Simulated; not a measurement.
# Se2DyNa, r2SCAN +U: a self-consistent calculation at fixed positions

Program: an electronic-structure code (development build), plane waves with its own PAW datasets. The cell is a known structure type with other elements put in, at an estimated volume. It was generated, and needn't be a real material.

## Input

Lengths are in Å, energies in eV and positions fractional. Keys for the starting density, mixing and convergence are left out.

```yaml
crystal:
  lattice:
    - [4.05963487, 0.0, 0.0]
    - [-2.02981793, 3.51574785, 0.0]
    - [-2.02981793, 1.17191562, 6.92180214]
  atoms:
    - { symbol: Se, position: [0.26, 0.74, 0.78] }
    - { symbol: Se, position: [0.74, 0.26, 0.22] }
    - { symbol: Dy, position: [0.0, 0.0, 0.0] }
    - { symbol: Na, position: [0.5, 0.5, 0.5] }
kpoints:
  mp_grid: { grid: [5, 5, 3], shift: [0.5, 0.5, 0.5] }
magnetization:
  spin_polarized: false
scf:
  occupations: { method: methfessel_paxton, width: 0.2793 }
hamiltonian:
  pseudopotentials: { kind: paw }
  xc: r2scan
  hubbard:
    projectors: all-electron-ortho-atomic
    sites: [{ species: Dy, l: f, u_eff: 5.76 }]
basis:
  ecutwfc: 500
```

## Result

- Free energy: -23063.7182 eV per cell, -5765.9296 eV per atom (its zero depends on the PAW datasets)
- Energy extrapolated to zero smearing: -23063.7123 eV per cell
- Valence electrons: 61
- k-points at the start of the run: 38 (the crystal's symmetry wasn't imposed)
- Spin: not polarised

Electrons near each atom are the smooth valence density's integral over a sphere (radii in Å: Se 1.40, Dy 1.40, Na 1.40). The spheres may overlap, only waves up to 11 Å⁻¹ are summed, and the values aren't ionic charges.

| Atom | Electrons |
|---|---|
| Se 1 | 15.18 |
| Se 2 | 15.18 |
| Dy 3 | 17.82 |
| Na 4 | 8.23 |

Eigenvalues of the Hubbard occupation matrices (for one spin):

- Dy 3 4f: 0.00 0.01 0.67 1.00 1.00 1.00 1.00

Long-wave Fourier components of the smooth valence density, as its integral over the cell times exp(-iG·r), in electrons:

| h k l | d, Å | Re | Im |
|---|---|---|---|
| 0 0 1 | 6.922 | 15.2 | 0.00 |
| 0 1 0 | 3.466 | 5.24 | 0.00 |
| 1 -1 -1 | 3.466 | 5.25 | 0.00 |
| 1 0 0 | 3.466 | 5.29 | 0.00 |
| 0 0 2 | 3.461 | -1.42 | 0.00 |
| 0 1 1 | 3.330 | -2.81 | 0.00 |
| 1 -1 0 | 3.330 | -2.80 | 0.00 |
| 1 0 -1 | 3.330 | -2.82 | 0.00 |
| 0 1 -1 | 2.911 | 39.7 | 0.00 |
| 1 -1 -2 | 2.911 | 39.7 | 0.00 |
| 1 0 1 | 2.911 | 39.7 | 0.00 |
| 0 1 2 | 2.683 | -1.05 | 0.00 |
| 1 -1 1 | 2.683 | -1.05 | 0.00 |
| 1 0 -2 | 2.683 | -1.06 | 0.00 |

This state isn't known to be the ground state.
